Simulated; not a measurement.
# Co2C2O6, r2SCAN: a self-consistent calculation at fixed positions

Program: an electronic-structure code (development build), plane waves with its own PAW datasets. The cell matches entry 9000101 of the Crystallography Open Database, at 0.990 times its volume per atom.

## Input

Lengths are in Å, energies in eV and positions fractional. Keys for the starting density, mixing and convergence are left out.

```yaml
crystal:
  lattice:
    - [4.642864, 0.0, 0.0]
    - [-2.321432, 4.020845, 0.0]
    - [-2.321432, 1.340282, 4.969691]
  atoms:
    - { symbol: Co, position: [0.0, 0.0, 0.0] }
    - { symbol: Co, position: [0.5, 0.5, 0.5] }
    - { symbol: C, position: [0.25, 0.75, 0.75] }
    - { symbol: C, position: [0.75, 0.25, 0.25] }
    - { symbol: O, position: [0.5261, 0.75, 0.75] }
    - { symbol: O, position: [0.25, 0.0261, 0.75] }
    - { symbol: O, position: [0.9739, 0.4739, 0.75] }
    - { symbol: O, position: [0.4739, 0.25, 0.25] }
    - { symbol: O, position: [0.75, 0.9739, 0.25] }
    - { symbol: O, position: [0.0261, 0.5261, 0.25] }
kpoints:
  mp_grid: { grid: [5, 5, 4], shift: [0.5, 0.5, 0.5] }
magnetization:
  spin_polarized: false
scf:
  occupations: { method: fermi_dirac }
  lower_state_search: "off"
hamiltonian:
  pseudopotentials: { kind: paw }
  xc: r2scan
basis:
  ecutwfc: 500
```

## Result

- Free energy: -14173.1369 eV per cell, -1417.3137 eV per atom (its zero depends on the PAW datasets)
- Energy extrapolated to zero smearing: -14172.9920 eV per cell
- Valence electrons: 78
- k-points at the start of the run: 30
- Spin: not polarised

Electrons near each atom are the smooth valence density's integral over a sphere (radii in Å: Co 1.39, C 1.06, O 0.95). The spheres may overlap, only waves up to 11 Å⁻¹ are summed, and the values aren't ionic charges.

| Atom | Electrons |
|---|---|
| Co 1 | 16.46 |
| Co 2 | 16.46 |
| C 3 | 5.97 |
| C 4 | 5.97 |
| O 5 | 5.99 |
| O 6 | 5.99 |
| O 7 | 5.99 |
| O 8 | 5.99 |
| O 9 | 5.99 |
| O 10 | 5.99 |

Long-wave Fourier components of the smooth valence density, as its integral over the cell times exp(-iG·r), in electrons:

| h k l | d, Å | Re | Im |
|---|---|---|---|
| 0 1 1 | 3.539 | 15.7 | 0.00 |
| 1 -1 0 | 3.539 | 15.7 | 0.00 |
| 1 0 -1 | 3.539 | 15.7 | 0.00 |
| 0 1 -1 | 2.733 | 32.9 | 0.00 |
| 1 0 1 | 2.733 | 32.9 | 0.00 |
| 1 -1 -2 | 2.733 | 32.9 | 0.00 |
| 0 0 2 | 2.485 | -3.79 | 0.00 |
| 1 1 0 | 2.321 | 15.1 | 0.00 |
| 1 -2 -1 | 2.321 | 15.1 | 0.00 |
| 2 -1 -1 | 2.321 | 15.1 | 0.00 |
| 1 1 1 | 2.103 | 14.8 | 0.00 |
| 1 1 -1 | 2.103 | -14.8 | 0.00 |
| 1 -2 0 | 2.103 | 14.8 | 0.00 |
| 1 -2 -2 | 2.103 | -14.8 | 0.00 |

This state isn't known to be the ground state.
